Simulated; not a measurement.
# Mn2Cr4O8, PBE: a self-consistent calculation at fixed positions

Program: an electronic-structure code (development build), plane waves with its own PAW datasets. The cell is a slab in vacuum. It was generated, and needn't be a real material.

## Input

Lengths are in Å, energies in eV and positions fractional. Keys for the starting density, mixing and convergence are left out.

```yaml
crystal:
  lattice:
    - [5.898421, 0.0, 0.0]
    - [2.997715, 5.157152, 0.0]
    - [0.0, 0.0, 21.27194119]
  atoms:
    - { symbol: Mn, position: [0.232094, 0.227859, 0.54250715], spin: 4.5 }
    - { symbol: Mn, position: [0.54734, 0.562797, 0.60041259], spin: 4.5 }
    - { symbol: Cr, position: [0.742673, 0.711026, 0.45544907], spin: 3.0 }
    - { symbol: Cr, position: [0.227156, 0.720444, 0.4576361], spin: 3.0 }
    - { symbol: Cr, position: [0.891675, 0.899387, 0.57239011], spin: 3.0 }
    - { symbol: Cr, position: [0.728539, 0.230535, 0.45638129], spin: 3.0 }
    - { symbol: O, position: [0.410621, 0.412441, 0.39958742] }
    - { symbol: O, position: [0.597568, 0.029374, 0.5121702] }
    - { symbol: O, position: [0.544164, 0.567638, 0.50417723] }
    - { symbol: O, position: [0.043075, 0.591283, 0.50771719] }
    - { symbol: O, position: [0.853246, 0.399977, 0.40135147] }
    - { symbol: O, position: [0.037982, 0.04135, 0.50994651] }
    - { symbol: O, position: [0.413061, 0.865985, 0.40428687] }
    - { symbol: O, position: [0.895562, 0.890855, 0.4103043] }
kpoints:
  mp_grid: { grid: [4, 4, 1], shift: [0.0, 0.0, 0.0] }
magnetization:
  spin_polarized: true
scf:
  occupations: { method: fermi_dirac }
hamiltonian:
  pseudopotentials: { kind: paw }
  xc: pbe
efield:
  axis: 3
  dipole_correction: true
  amplitude: -0.175
basis:
  ecutwfc: 420
```

## Result

- Free energy: -25841.9636 eV per cell, -1845.8545 eV per atom (its zero depends on the PAW datasets)
- Energy extrapolated to zero smearing: -25841.8188 eV per cell
- Valence electrons: 134
- k-points at the start of the run: 10
- Spin: collinear
- Total spin moment of the cell: about -0.1 μB

Electrons near each atom are the smooth valence density's integral over a sphere (radii in Å: Mn 1.40, Cr 1.40, O 0.95). The spheres may overlap, only waves up to 11 Å⁻¹ are summed, and the values aren't ionic charges. The spin moments are the program's own, from other spheres that don't overlap.

| Atom | Electrons | Spin moment, μB |
|---|---|---|
| Mn 1 | 14.21 | 3.65 |
| Mn 2 | 13.79 | 3.87 |
| Cr 3 | 14.07 | -1.88 |
| Cr 4 | 14.19 | -1.86 |
| Cr 5 | 13.29 | -2.86 |
| Cr 6 | 14.00 | -1.93 |
| O 7 | 5.41 | 0.48 |
| O 8 | 5.73 | 0.03 |
| O 9 | 5.76 | 0.04 |
| O 10 | 5.77 | 0.02 |
| O 11 | 5.46 | 0.37 |
| O 12 | 5.74 | 0.03 |
| O 13 | 5.41 | 0.49 |
| O 14 | 5.61 | 0.07 |

Long-wave Fourier components of the smooth valence density, as the integral over the cell of the density times exp(-iG·r), in electrons:

| h k l | d, Å | Re | Im |
|---|---|---|---|
| 0 0 1 | 21.272 | -122 | -4.83 |
| 0 0 2 | 10.636 | 90.7 | 8.75 |
| 0 0 3 | 7.091 | -50.7 | -10.9 |
| 0 0 4 | 5.318 | 14.2 | 10.9 |
| 0 1 0 | 5.157 | -4.17 | 14.8 |
| 1 1 0 | 5.141 | 15.8 | 4.76 |
| 1 0 0 | 5.099 | -2.88 | 14.0 |
| 0 1 1 | 5.012 | 3.31 | -13.0 |
| 0 1 -1 | 5.012 | 1.43 | -13.0 |
| 1 1 1 | 4.997 | -12.3 | -5.78 |
| 1 1 -1 | 4.997 | -13.9 | -4.83 |
| 1 0 1 | 4.959 | 3.08 | -13.6 |
| 1 0 -1 | 4.959 | -0.96 | -10.7 |
| 0 1 2 | 4.640 | -1.09 | 7.06 |

This state isn't known to be the ground state.
